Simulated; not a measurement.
# Ba3Bi3Na3, PBE: a self-consistent calculation at fixed positions

Program: an electronic-structure code (development build), plane waves with its own PAW datasets. The cell is strained, with displaced atoms. It was generated, and needn't be a real material.

## Input

Lengths are in Å, energies in eV and positions fractional. Keys for the starting density, mixing and convergence are left out.

```yaml
crystal:
  lattice:
    - [4.256474, 7.35731, 0.061805]
    - [-4.574158, 7.540725, 0.02896]
    - [0.019464, 0.031054, 5.235921]
  atoms:
    - { symbol: Ba, position: [0.449986, 0.529217, 0.955958] }
    - { symbol: Ba, position: [0.500161, 0.027036, 0.030857] }
    - { symbol: Ba, position: [0.011287, 0.351977, 0.02386] }
    - { symbol: Bi, position: [0.973818, 0.985998, 0.021088] }
    - { symbol: Na, position: [0.220467, 0.963026, 0.538083] }
    - { symbol: Na, position: [0.009374, 0.771595, 0.512573] }
    - { symbol: Na, position: [0.758077, 0.205827, 0.57286] }
    - { symbol: Bi, position: [0.648188, 0.653152, 0.518323] }
    - { symbol: Bi, position: [0.325751, 0.322994, 0.545693] }
kpoints:
  mp_grid: { grid: [3, 3, 4], shift: [0.5, 0.0, 0.0] }
magnetization:
  spin_polarized: false
scf:
  occupations: { method: fermi_dirac, width: 0.0404 }
  lower_state_search: "off"
hamiltonian:
  pseudopotentials: { kind: paw }
  xc: pbe
basis:
  ecutwfc: 420
```

## Result

- Free energy: -59503.3578 eV per cell, -6611.4842 eV per atom (its zero depends on the PAW datasets)
- Energy extrapolated to zero smearing: -59503.3578 eV per cell
- Valence electrons: 102
- k-points at the start of the run: 19
- Spin: not polarised

Electrons near each atom are the smooth valence density's integral over a sphere (radii in Å: Ba 1.40, Bi 1.40, Na 1.40). The spheres may overlap, only waves up to 11 Å⁻¹ are summed, and the values aren't ionic charges.

| Atom | Electrons |
|---|---|
| Ba 1 | 7.38 |
| Ba 2 | 7.35 |
| Ba 3 | 7.36 |
| Bi 4 | 12.95 |
| Na 5 | 8.29 |
| Na 6 | 8.25 |
| Na 7 | 8.30 |
| Bi 8 | 12.90 |
| Bi 9 | 12.98 |

Long-wave Fourier components of the smooth valence density, as the integral over the cell of the density times exp(-iG·r), in electrons:

| h k l | d, Å | Re | Im |
|---|---|---|---|
| 0 1 0 | 7.736 | 6.45 | -4.07 |
| 1 0 0 | 7.455 | 1.65 | -2.33 |
| 1 1 0 | 7.444 | 8.69 | 0.15 |
| 0 0 1 | 5.236 | -14.8 | 8.75 |
| 1 -1 0 | 4.412 | 22.6 | -5.04 |
| 1 2 0 | 4.405 | 20.6 | 6.34 |
| 0 1 -1 | 4.337 | 5.47 | -2.69 |
| 0 1 1 | 4.335 | 11.4 | -8.41 |
| 1 0 1 | 4.310 | 8.54 | -2.49 |
| 1 1 1 | 4.307 | 4.12 | 3.36 |
| 1 0 -1 | 4.259 | 6.73 | 4.87 |
| 1 1 -1 | 4.258 | 6.59 | -3.75 |
| 2 1 0 | 4.250 | 21.7 | 12.6 |
| 0 2 0 | 3.868 | 1.49 | 2.95 |

This state isn't known to be the ground state.
